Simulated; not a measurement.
# Pt4Zr4Sn3, r2SCAN: a self-consistent calculation at fixed positions

Program: an electronic-structure code (development build), plane waves with its own PAW datasets. The cell is a crystal's, with a point defect. It was generated, and needn't be a real material.

## Input

Lengths are in Å, energies in eV and positions fractional. Keys for the starting density, mixing and convergence are left out.

```yaml
crystal:
  lattice:
    - [7.081555, -0.037636, 0.017849]
    - [-0.02226, 4.267814, -0.03404]
    - [0.020399, -0.065777, 7.982868]
  atoms:
    - { symbol: Pt, position: [0.110421, 0.248787, 0.076601] }
    - { symbol: Pt, position: [0.404714, 0.772225, 0.573341] }
    - { symbol: Pt, position: [0.643468, 0.316598, 0.394467] }
    - { symbol: Pt, position: [0.877341, 0.77259, 0.959403] }
    - { symbol: Zr, position: [0.986985, 0.228348, 0.696481] }
    - { symbol: Zr, position: [0.486581, 0.755314, 0.155268] }
    - { symbol: Zr, position: [0.544564, 0.269162, 0.829366] }
    - { symbol: Zr, position: [0.973959, 0.73162, 0.312897] }
    - { symbol: Sn, position: [0.213305, 0.234273, 0.380043] }
    - { symbol: Sn, position: [0.229413, 0.7306, 0.87618] }
    - { symbol: Sn, position: [0.740458, 0.257774, 0.120612] }
kpoints:
  mp_grid: { grid: [3, 4, 3], shift: [0.5, 0.5, 0.5] }
magnetization:
  spin_polarized: false
scf:
  occupations: { method: fermi_dirac, width: 0.0353 }
  lower_state_search: "off"
hamiltonian:
  pseudopotentials: { kind: paw }
  xc: r2scan
basis:
  ecutwfc: 500
```

## Result

- Free energy: -85046.4617 eV per cell, -7731.4965 eV per atom (its zero depends on the PAW datasets)
- Energy extrapolated to zero smearing: -85046.4478 eV per cell
- Valence electrons: 162
- k-points at the start of the run: 18
- Spin: not polarised

Electrons near each atom are the smooth valence density's integral over a sphere (radii in Å: Pt 1.40, Zr 1.40, Sn 1.40). The spheres may overlap, only waves up to 11 Å⁻¹ are summed, and the values aren't ionic charges.

| Atom | Electrons |
|---|---|
| Pt 1 | 17.17 |
| Pt 2 | 16.81 |
| Pt 3 | 17.07 |
| Pt 4 | 17.14 |
| Zr 5 | 9.74 |
| Zr 6 | 9.92 |
| Zr 7 | 9.81 |
| Zr 8 | 9.93 |
| Sn 9 | 12.54 |
| Sn 10 | 12.54 |
| Sn 11 | 12.99 |

Long-wave Fourier components of the smooth valence density, as its integral over the cell times exp(-iG·r), in electrons:

| h k l | d, Å | Re | Im |
|---|---|---|---|
| 0 0 1 | 7.982 | 15.3 | -14.2 |
| 1 0 0 | 7.081 | 4.49 | -2.99 |
| 1 0 1 | 5.310 | 32.3 | 5.56 |
| 1 0 -1 | 5.284 | 12.3 | 10.9 |
| 0 1 0 | 4.267 | -2.99 | -9.34 |
| 0 0 2 | 3.991 | 13.7 | 7.94 |
| 0 1 -1 | 3.789 | 18.6 | 1.74 |
| 0 1 1 | 3.738 | -14.1 | 9.89 |
| 1 -1 0 | 3.672 | -6.95 | 0.35 |
| 1 1 0 | 3.638 | 14.7 | -9.21 |
| 2 0 0 | 3.541 | 3.84 | -7.29 |
| 1 0 2 | 3.484 | 0.12 | 1.41 |
| 1 0 -2 | 3.470 | 2.05 | -3.76 |
| 1 -1 1 | 3.357 | 1.83 | -7.07 |

This state isn't known to be the ground state.
